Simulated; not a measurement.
# RbF3V, r2SCAN +U: a self-consistent calculation at fixed positions

Program: an electronic-structure code (development build), plane waves with its own PAW datasets. The cell is a slab in vacuum. It was generated, and needn't be a real material.

## Input

Lengths are in Å, energies in eV and positions fractional. Keys for the starting density, mixing and convergence are left out.

```yaml
crystal:
  lattice:
    - [4.23417, 0.0, 0.0]
    - [-0.002974, -5.845322, 0.0]
    - [0.0, 0.0, 15.744895]
  atoms:
    - { symbol: Rb, position: [0.983324, 0.387615, 0.140483] }
    - { symbol: F, position: [0.999926, 0.853263, 0.13515] }
    - { symbol: F, position: [0.549274, 0.137224, 0.049118] }
    - { symbol: F, position: [0.491396, 0.648084, 0.039727] }
    - { symbol: V, position: [0.500346, 0.871863, 0.144914] }
kpoints:
  mp_grid: { grid: [4, 3, 1], shift: [0.0, 0.0, 0.0] }
magnetization:
  spin_polarized: true
scf:
  occupations: { method: cold, width: 0.0234 }
hamiltonian:
  pseudopotentials: { kind: paw }
  xc: r2scan
  hubbard:
    projectors: all-electron-ortho-atomic
    sites: [{ species: V, l: d, u_eff: 1.31 }]
basis:
  ecutwfc: 500
```

## Result

- Free energy: -8625.7668 eV per cell, -1725.1534 eV per atom (its zero depends on the PAW datasets)
- Energy extrapolated to zero smearing: -8625.7668 eV per cell
- Valence electrons: 43
- k-points at the start of the run: 7
- Spin: collinear
- Total spin moment of the cell: about 3.0 μB

Electrons near each atom are the smooth valence density's integral over a sphere (radii in Å: Rb 1.40, F 0.96, V 1.40). The spheres may overlap, only waves up to 11 Å⁻¹ are summed, and the values aren't ionic charges. The spin moments are the program's own, from other spheres that don't overlap.

| Atom | Electrons | Spin moment, μB |
|---|---|---|
| Rb 1 | 7.46 | 0.00 |
| F 2 | 6.73 | 0.02 |
| F 3 | 6.64 | -0.03 |
| F 4 | 6.64 | -0.03 |
| V 5 | 11.79 | 2.23 |

Eigenvalues of the Hubbard occupation matrices (spin up; spin down):

- V 5 3d: 0.12 0.13 0.93 0.99 0.99; 0.03 0.04 0.04 0.09 0.10

Long-wave Fourier components of the smooth valence density, as its integral over the cell times exp(-iG·r), in electrons:

| h k l | d, Å | Re | Im |
|---|---|---|---|
| 0 0 1 | 15.745 | 31.5 | -25.5 |
| 0 0 2 | 7.872 | 6.72 | -33.1 |
| 0 1 0 | 5.845 | 6.85 | 9.18 |
| 0 1 1 | 5.480 | 10.9 | 0.53 |
| 0 1 -1 | 5.480 | -2.32 | 11.3 |
| 0 0 3 | 5.248 | -12.3 | -21.0 |
| 0 1 2 | 4.693 | 6.67 | -7.99 |
| 0 1 -2 | 4.693 | -9.33 | 5.54 |
| 1 0 0 | 4.234 | -10.1 | 2.26 |
| 1 0 1 | 4.089 | -9.09 | 3.83 |
| 1 0 -1 | 4.089 | -11.1 | -0.04 |
| 0 0 4 | 3.936 | -14.2 | -2.73 |
| 0 1 3 | 3.905 | -2.42 | -9.91 |
| 0 1 -3 | 3.905 | -9.17 | -3.02 |

This state isn't known to be the ground state.
